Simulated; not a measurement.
# NaFeZr2F11, a composed functional: a self-consistent calculation at fixed positions

Program: an electronic-structure code (development build), plane waves with its own PAW datasets. The cell is strained, with displaced atoms. It was generated, and needn't be a real material.

## Input

Lengths are in Å, energies in eV and positions fractional. Keys for the starting density, mixing and convergence are left out.

```yaml
crystal:
  lattice:
    - [4.73906, 3.481965, 0.064354]
    - [4.449762, -3.09247, -0.063943]
    - [3.472155, 0.014649, -7.4507]
  atoms:
    - { symbol: Na, position: [0.009406, 0.999113, 0.001609] }
    - { symbol: Fe, position: [0.995939, 0.016032, 0.494278] }
    - { symbol: Zr, position: [0.491815, 0.512024, 0.766709] }
    - { symbol: Zr, position: [0.495583, 0.509237, 0.236639] }
    - { symbol: F, position: [0.495576, 0.509155, 0.511115] }
    - { symbol: F, position: [0.328359, 0.669366, 0.007555] }
    - { symbol: F, position: [0.673973, 0.327517, 0.997227] }
    - { symbol: F, position: [0.255064, 0.265007, 0.342972] }
    - { symbol: F, position: [0.746805, 0.749326, 0.651533] }
    - { symbol: F, position: [0.241884, 0.284815, 0.884349] }
    - { symbol: F, position: [0.731374, 0.753775, 0.096952] }
    - { symbol: F, position: [0.220127, 0.802793, 0.697618] }
    - { symbol: F, position: [0.185169, 0.783822, 0.302847] }
    - { symbol: F, position: [0.778677, 0.207188, 0.303403] }
    - { symbol: F, position: [0.811026, 0.21703, 0.688377] }
kpoints:
  mp_grid: { grid: [4, 4, 3], shift: [0.5, 0.5, 0.5] }
magnetization:
  spin_polarized: false
scf:
  occupations: { method: fermi_dirac }
  lower_state_search: "off"
hamiltonian:
  pseudopotentials: { kind: paw }
  xc:
    exchange: { pbe: { weight: 1.0, kappa: 0.852, mu: 0.1211 } }
    correlation: { pbe: { weight: 1.0, beta: 0.0527 } }
basis:
  ecutwfc: 420
```

## Result

- Free energy: -22982.4407 eV per cell, -1532.1627 eV per atom (its zero depends on the PAW datasets)
- Energy extrapolated to zero smearing: -22982.3322 eV per cell
- Valence electrons: 126
- k-points at the start of the run: 24
- Spin: not polarised

Electrons near each atom are the smooth valence density's integral over a sphere (radii in Å: Na 1.40, Fe 1.40, Zr 1.40, F 0.96). The spheres may overlap, only waves up to 11 Å⁻¹ are summed, and the values aren't ionic charges.

| Atom | Electrons |
|---|---|
| Na 1 | 8.49 |
| Fe 2 | 15.14 |
| Zr 3 | 10.35 |
| Zr 4 | 10.30 |
| F 5 | 6.72 |
| F 6 | 6.74 |
| F 7 | 6.71 |
| F 8 | 6.70 |
| F 9 | 6.69 |
| F 10 | 6.72 |
| F 11 | 6.70 |
| F 12 | 6.74 |
| F 13 | 6.72 |
| F 14 | 6.72 |
| F 15 | 6.69 |

Long-wave Fourier components of the smooth valence density, as its integral over the cell times exp(-iG·r), in electrons:

| h k l | d, Å | Re | Im |
|---|---|---|---|
| 0 0 1 | 7.447 | -3.93 | 0.06 |
| 1 0 0 | 5.396 | -2.00 | -0.87 |
| 1 0 1 | 4.987 | -11.8 | -1.06 |
| 0 1 0 | 4.924 | -3.76 | 0.15 |
| 0 1 1 | 4.764 | -12.1 | 0.73 |
| 1 1 1 | 4.532 | -5.80 | -0.04 |
| 1 1 0 | 4.151 | 53.9 | -1.07 |
| 1 0 -1 | 3.936 | -7.06 | -0.42 |
| 0 0 2 | 3.723 | 3.79 | -0.46 |
| 0 1 -1 | 3.663 | -6.57 | 2.74 |
| 1 1 2 | 3.642 | 2.44 | -1.99 |
| 1 0 2 | 3.489 | 37.4 | 4.67 |
| 0 1 2 | 3.473 | 38.5 | -1.15 |
| 1 -1 0 | 3.276 | 33.5 | 5.30 |

This state isn't known to be the ground state.
